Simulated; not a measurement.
# TiTa2, a composed functional: a self-consistent calculation at fixed positions

Program: an electronic-structure code (development build), plane waves with its own PAW datasets. The cell is a known structure type with other elements put in, at an estimated volume. It was generated, and needn't be a real material.

## Input

Lengths are in Å, energies in eV and positions fractional. Keys for the starting density, mixing and convergence are left out.

```yaml
crystal:
  lattice:
    - [0.0, 3.36583189, 0.0]
    - [3.36583189, 0.0, 0.0]
    - [1.68291645, 1.68291645, -5.98790323]
  atoms:
    - { symbol: Ti, position: [0.0, 0.0, 0.0], spin: 1.0 }
    - { symbol: Ta, position: [0.37, 0.37, 0.26] }
    - { symbol: Ta, position: [0.63, 0.63, 0.74] }
kpoints:
  mp_grid: { grid: [6, 6, 3], shift: [0, 0, 0] }
magnetization:
  spin_polarized: true
scf:
  occupations: { method: fermi_dirac }
hamiltonian:
  pseudopotentials: { kind: paw }
  xc:
    exchange: hjs_pbesol
    correlation: pbesol
    exx: { coeff: 0.172, omega: 0.195 }
basis:
  ecutwfc: 420
```

## Result

- Free energy: -22134.2471 eV per cell, -7378.0824 eV per atom (its zero depends on the PAW datasets)
- Energy extrapolated to zero smearing: -22134.1816 eV per cell
- Valence electrons: 38
- k-points at the start of the run: 34
- Spin: collinear, with every site's spin moment under 0.01 μB

Electrons near each atom are the smooth valence density's integral over a sphere (radii in Å: Ti 1.40, Ta 1.40). The spheres may overlap, only waves up to 11 Å⁻¹ are summed, and the values aren't ionic charges.

| Atom | Electrons |
|---|---|
| Ti 1 | 11.03 |
| Ta 2 | 10.88 |
| Ta 3 | 10.88 |

Long-wave Fourier components of the smooth valence density, as its integral over the cell times exp(-iG·r), in electrons:

| h k l | d, Å | Re | Im |
|---|---|---|---|
| 0 0 1 | 5.988 | 9.14 | 0.00 |
| 0 1 0 | 3.240 | -1.98 | 0.00 |
| 0 1 1 | 3.240 | -1.98 | 0.00 |
| 1 0 0 | 3.240 | -1.98 | 0.00 |
| 1 0 1 | 3.240 | -1.98 | 0.00 |
| 0 0 2 | 2.994 | -5.54 | 0.00 |
| 0 1 -1 | 2.573 | 14.2 | 0.00 |
| 1 0 -1 | 2.573 | 14.2 | 0.00 |
| 0 1 2 | 2.573 | 14.2 | 0.00 |
| 1 0 2 | 2.573 | 14.2 | 0.00 |
| 1 -1 0 | 2.380 | 15.1 | 0.00 |
| 1 1 1 | 2.380 | 15.1 | 0.00 |
| 1 -1 1 | 2.212 | 4.86 | 0.00 |
| 1 -1 -1 | 2.212 | 4.86 | 0.00 |

This state isn't known to be the ground state.
